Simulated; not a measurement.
# TeO2Dy2, r2SCAN +U: a self-consistent calculation at fixed positions

Program: an electronic-structure code (development build), plane waves with its own PAW datasets. The cell is a known structure type with other elements put in, at an estimated volume. It was generated, and needn't be a real material.

## Input

Lengths are in Å, energies in eV and positions fractional. Keys for the starting density, mixing and convergence are left out.

```yaml
crystal:
  lattice:
    - [0.0, 3.937102, 0.0]
    - [3.937102, 0.0, 0.0]
    - [1.968551, 1.968551, -6.720649]
  atoms:
    - { symbol: Te, position: [0.0, 0.0, 0.0] }
    - { symbol: O, position: [0.25, 0.75, 0.5] }
    - { symbol: O, position: [0.75, 0.25, 0.5] }
    - { symbol: Dy, position: [0.344, 0.344, 0.312], spin: 5.0 }
    - { symbol: Dy, position: [0.656, 0.656, 0.688], spin: -5.0 }
kpoints:
  mp_grid: { grid: [5, 5, 3], shift: [0.0, 0.0, 0.0] }
magnetization:
  spin_polarized: true
scf:
  occupations: { method: gaussian, width: 0.1715 }
hamiltonian:
  pseudopotentials: { kind: paw }
  xc: r2scan
  hubbard:
    projectors: all-electron-ortho-atomic
    sites:
      - { species: Dy, l: f, u_eff: 2.39 }
      - { species: O, l: p, u_eff: 0.0 }
    v: [{ species: [Dy, O], l: [f, p], v: 1.06, r_cut: 2.807 }]
basis:
  ecutwfc: 500
```

## Result

- Free energy: -29378.3052 eV per cell, -5875.6610 eV per atom (its zero depends on the PAW datasets)
- Energy extrapolated to zero smearing: -29378.3052 eV per cell
- Valence electrons: 68
- k-points at the start of the run: 38 (the crystal's symmetry wasn't imposed)
- Spin: collinear
- Total spin moment of the cell: about 0.0 μB

Electrons near each atom are the smooth valence density's integral over a sphere (radii in Å: Te 1.40, O 0.95, Dy 1.40). The spheres may overlap, only waves up to 11 Å⁻¹ are summed, and the values aren't ionic charges. The spin moments are the program's own, from other spheres that don't overlap.

| Atom | Electrons | Spin moment, μB |
|---|---|---|
| Te 1 | 14.22 | 0.00 |
| O 2 | 5.71 | 0.00 |
| O 3 | 5.71 | 0.00 |
| Dy 4 | 17.64 | 4.92 |
| Dy 5 | 17.64 | -4.92 |

Long-wave Fourier components of the smooth valence density, as its integral over the cell times exp(-iG·r), in electrons:

| h k l | d, Å | Re | Im |
|---|---|---|---|
| 0 0 1 | 6.721 | -10.8 | 0.00 |
| 0 1 0 | 3.778 | -4.68 | 0.00 |
| 0 1 1 | 3.778 | -4.68 | 0.00 |
| 1 0 0 | 3.778 | -4.68 | 0.00 |
| 1 0 1 | 3.778 | -4.68 | 0.00 |
| 0 0 2 | 3.360 | 1.09 | 0.00 |
| 0 1 2 | 2.958 | 33.6 | 0.00 |
| 0 1 -1 | 2.958 | 33.6 | 0.00 |
| 1 0 2 | 2.958 | 33.6 | 0.00 |
| 1 0 -1 | 2.958 | 33.6 | 0.00 |
| 1 1 1 | 2.784 | 23.7 | 0.00 |
| 1 -1 0 | 2.784 | 23.7 | 0.00 |
| 1 1 0 | 2.572 | 7.76 | 0.00 |
| 1 1 2 | 2.572 | 7.76 | 0.00 |

This state isn't known to be the ground state. An open f shell has many self-consistent states, and a run often ends in a higher one.
